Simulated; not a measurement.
# CaTiO3, PBE +U: a self-consistent calculation at fixed positions

Program: an electronic-structure code (development build), plane waves with its own PAW datasets. The cell is strained, with displaced atoms. It was generated, and needn't be a real material.

## Input

Lengths are in Å, energies in eV and positions fractional. Keys for the starting density, mixing and convergence are left out.

```yaml
crystal:
  lattice:
    - [3.925365, 0.002814, -1.9e-05]
    - [0.002814, 3.917559, -0.033276]
    - [-1.9e-05, -0.033276, 3.916309]
  atoms:
    - { symbol: Ca, position: [0.978324, 0.017984, 0.025959] }
    - { symbol: Ti, position: [0.49513, 0.510269, 0.491094] }
    - { symbol: O, position: [0.99954, 0.520096, 0.506569] }
    - { symbol: O, position: [0.480649, 0.012436, 0.512932] }
    - { symbol: O, position: [0.509147, 0.495245, 0.001858] }
kpoints:
  mp_grid: { grid: [5, 5, 5], shift: [0.0, 0.0, 0.5] }
magnetization:
  spin_polarized: true
scf:
  occupations: { method: fermi_dirac, width: 0.0555 }
hamiltonian:
  pseudopotentials: { kind: paw }
  xc: pbe
  hubbard:
    projectors: all-electron-atomic
    sites: [{ species: Ti, l: d, u: 3.52, j: 0.98 }]
basis:
  ecutwfc: 420
```

## Result

- Free energy: -6023.8447 eV per cell, -1204.7689 eV per atom (its zero depends on the PAW datasets)
- Energy extrapolated to zero smearing: -6023.8447 eV per cell
- Valence electrons: 40
- k-points at the start of the run: 63
- Spin: collinear, with every site's spin moment under 0.01 μB

Electrons near each atom are the smooth valence density's integral over a sphere (radii in Å: Ca 1.40, Ti 1.40, O 0.95). The spheres may overlap, only waves up to 11 Å⁻¹ are summed, and the values aren't ionic charges.

| Atom | Electrons |
|---|---|
| Ca 1 | 8.33 |
| Ti 2 | 11.95 |
| O 3 | 5.72 |
| O 4 | 5.72 |
| O 5 | 5.72 |

Eigenvalues of the Hubbard occupation matrices (spin up; spin down):

- Ti 2 3d: 0.30 0.30 0.31 0.48 0.49; 0.30 0.30 0.31 0.48 0.49

Long-wave Fourier components of the smooth valence density, as the integral over the cell of the density times exp(-iG·r), in electrons:

| h k l | d, Å | Re | Im |
|---|---|---|---|
| 1 0 0 | 3.925 | -6.93 | 0.35 |
| 0 1 0 | 3.917 | -6.92 | -0.13 |
| 0 0 1 | 3.916 | -6.98 | -1.02 |
| 0 1 -1 | 2.793 | 7.59 | -1.12 |
| 1 1 0 | 2.775 | 7.65 | 0.12 |
| 1 0 1 | 2.772 | 7.59 | 1.09 |
| 1 0 -1 | 2.772 | 7.29 | 2.25 |
| 1 -1 0 | 2.771 | 7.51 | 0.14 |
| 0 1 1 | 2.746 | 7.34 | -1.58 |
| 1 1 -1 | 2.277 | 9.35 | 1.39 |
| 1 -1 1 | 2.275 | 9.42 | -0.10 |
| 1 1 1 | 2.251 | 9.21 | -1.57 |
| 1 -1 -1 | 2.249 | 8.75 | 2.78 |
| 2 0 0 | 1.963 | 16.7 | 1.60 |

This state isn't known to be the ground state.
